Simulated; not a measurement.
# Ag3BO3, r2SCAN: a self-consistent calculation at fixed positions

Program: an electronic-structure code (development build), plane waves with its own PAW datasets. The cell is a slab in vacuum. It was generated, and needn't be a real material.

## Input

Lengths are in Å, energies in eV and positions fractional. Keys for the starting density, mixing and convergence are left out.

```yaml
crystal:
  lattice:
    - [5.752917, 0.0, 0.0]
    - [-2.433849, 5.203158, 0.0]
    - [0.0, 0.0, 18.9113199]
  atoms:
    - { symbol: Ag, position: [0.027575, 0.532228, 0.45660659] }
    - { symbol: Ag, position: [0.654935, 0.648041, 0.53810073] }
    - { symbol: Ag, position: [0.519365, 0.022596, 0.44946625] }
    - { symbol: B, position: [0.123687, 0.121928, 0.53406364] }
    - { symbol: O, position: [0.406793, 0.277436, 0.51587469] }
    - { symbol: O, position: [0.002835, 0.287914, 0.52996647] }
    - { symbol: O, position: [0.034612, 0.895883, 0.55053375] }
kpoints:
  mp_grid: { grid: [4, 4, 1], shift: [0.5, 0.5, 0.0] }
magnetization:
  spin_polarized: false
scf:
  occupations: { method: fermi_dirac }
  lower_state_search: "off"
hamiltonian:
  pseudopotentials: { kind: paw }
  xc: r2scan
efield:
  axis: 3
  dipole_correction: true
  amplitude: -0.193
basis:
  ecutwfc: 500
```

## Result

- Free energy: -24669.0817 eV per cell, -3524.1545 eV per atom (its zero depends on the PAW datasets)
- Energy extrapolated to zero smearing: -24669.0536 eV per cell
- Valence electrons: 78
- k-points at the start of the run: 8
- Spin: not polarised

Electrons near each atom are the smooth valence density's integral over a sphere (radii in Å: Ag 1.40, B 1.15, O 0.95). The spheres may overlap, only waves up to 11 Å⁻¹ are summed, and the values aren't ionic charges.

| Atom | Electrons |
|---|---|
| Ag 1 | 18.06 |
| Ag 2 | 18.08 |
| Ag 3 | 17.83 |
| B 4 | 5.49 |
| O 5 | 5.72 |
| O 6 | 5.82 |
| O 7 | 5.99 |

Long-wave Fourier components of the smooth valence density, as its integral over the cell times exp(-iG·r), in electrons:

| h k l | d, Å | Re | Im |
|---|---|---|---|
| 0 0 1 | 18.911 | -74.5 | -2.12 |
| 0 0 2 | 9.456 | 64.6 | 3.67 |
| 0 0 3 | 6.304 | -50.0 | -4.26 |
| 1 0 0 | 5.211 | -1.43 | 6.77 |
| 0 1 0 | 5.203 | -5.91 | 5.00 |
| 1 0 1 | 5.024 | -0.97 | -5.25 |
| 1 0 -1 | 5.024 | 3.64 | -7.66 |
| 0 1 1 | 5.017 | 3.89 | -6.21 |
| 0 1 -1 | 5.017 | 8.17 | -2.95 |
| 1 -1 0 | 4.850 | -8.00 | -4.30 |
| 0 0 4 | 4.728 | 33.1 | 3.77 |
| 1 -1 1 | 4.698 | 7.89 | 18.5 |
| 1 -1 -1 | 4.698 | 6.53 | -10.4 |
| 1 0 2 | 4.564 | 3.28 | 3.49 |

This state isn't known to be the ground state.
